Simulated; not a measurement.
# F6VHf, PBE: a self-consistent calculation at fixed positions

Program: an electronic-structure code (development build), plane waves with its own PAW datasets. The cell is strained, with displaced atoms. It was generated, and needn't be a real material.

## Input

Lengths are in Å, energies in eV and positions fractional. Keys for the starting density, mixing and convergence are left out.

```yaml
crystal:
  lattice:
    - [-0.039469, 4.148761, 4.050699]
    - [4.020633, 0.036191, 3.975039]
    - [4.046107, 4.098576, 0.010717]
  atoms:
    - { symbol: F, position: [0.249557, 0.246846, 0.754672] }
    - { symbol: F, position: [0.755623, 0.758308, 0.245234] }
    - { symbol: F, position: [0.756328, 0.246244, 0.246199] }
    - { symbol: F, position: [0.244871, 0.752756, 0.756227] }
    - { symbol: F, position: [0.245258, 0.750069, 0.252471] }
    - { symbol: F, position: [0.758136, 0.238253, 0.751822] }
    - { symbol: V, position: [0.508824, 0.498302, 0.50126] }
    - { symbol: Hf, position: [0.004792, 0.996958, 0.997048] }
kpoints:
  mp_grid: { grid: [4, 4, 4], shift: [0.5, 0.0, 0.0] }
magnetization:
  spin_polarized: false
scf:
  occupations: { method: fermi_dirac }
  lower_state_search: "off"
hamiltonian:
  pseudopotentials: { kind: paw }
  xc: pbe
basis:
  ecutwfc: 420
```

## Result

- Free energy: -23492.0243 eV per cell, -2936.5030 eV per atom (its zero depends on the PAW datasets)
- Energy extrapolated to zero smearing: -23491.8494 eV per cell
- Valence electrons: 81
- k-points at the start of the run: 32
- Spin: not polarised

Electrons near each atom are the smooth valence density's integral over a sphere (radii in Å: F 0.96, V 1.40, Hf 1.40). The spheres may overlap, only waves up to 11 Å⁻¹ are summed, and the values aren't ionic charges.

| Atom | Electrons |
|---|---|
| F 1 | 6.77 |
| F 2 | 6.78 |
| F 3 | 6.75 |
| F 4 | 6.77 |
| F 5 | 6.74 |
| F 6 | 6.75 |
| V 7 | 12.26 |
| Hf 8 | 24.59 |

Long-wave Fourier components of the smooth valence density, as its integral over the cell times exp(-iG·r), in electrons:

| h k l | d, Å | Re | Im |
|---|---|---|---|
| 1 0 0 | 4.746 | 12.1 | -0.08 |
| 1 1 1 | 4.684 | 11.4 | 0.66 |
| 0 0 1 | 4.669 | 11.6 | 0.46 |
| 0 1 0 | 4.628 | 12.0 | 0.29 |
| 1 0 1 | 4.105 | 42.4 | -0.90 |
| 0 1 1 | 4.053 | 42.2 | 0.93 |
| 1 1 0 | 4.006 | 42.1 | 0.06 |
| 2 1 1 | 2.898 | 14.3 | -0.90 |
| 1 -1 0 | 2.889 | 14.3 | -0.80 |
| 1 1 2 | 2.879 | 14.2 | -0.21 |
| 1 0 -1 | 2.872 | 14.2 | -1.04 |
| 0 1 -1 | 2.837 | 14.1 | -0.09 |
| 1 2 1 | 2.827 | 14.0 | 1.20 |
| 2 0 1 | 2.487 | 7.67 | 0.25 |

This state isn't known to be the ground state.
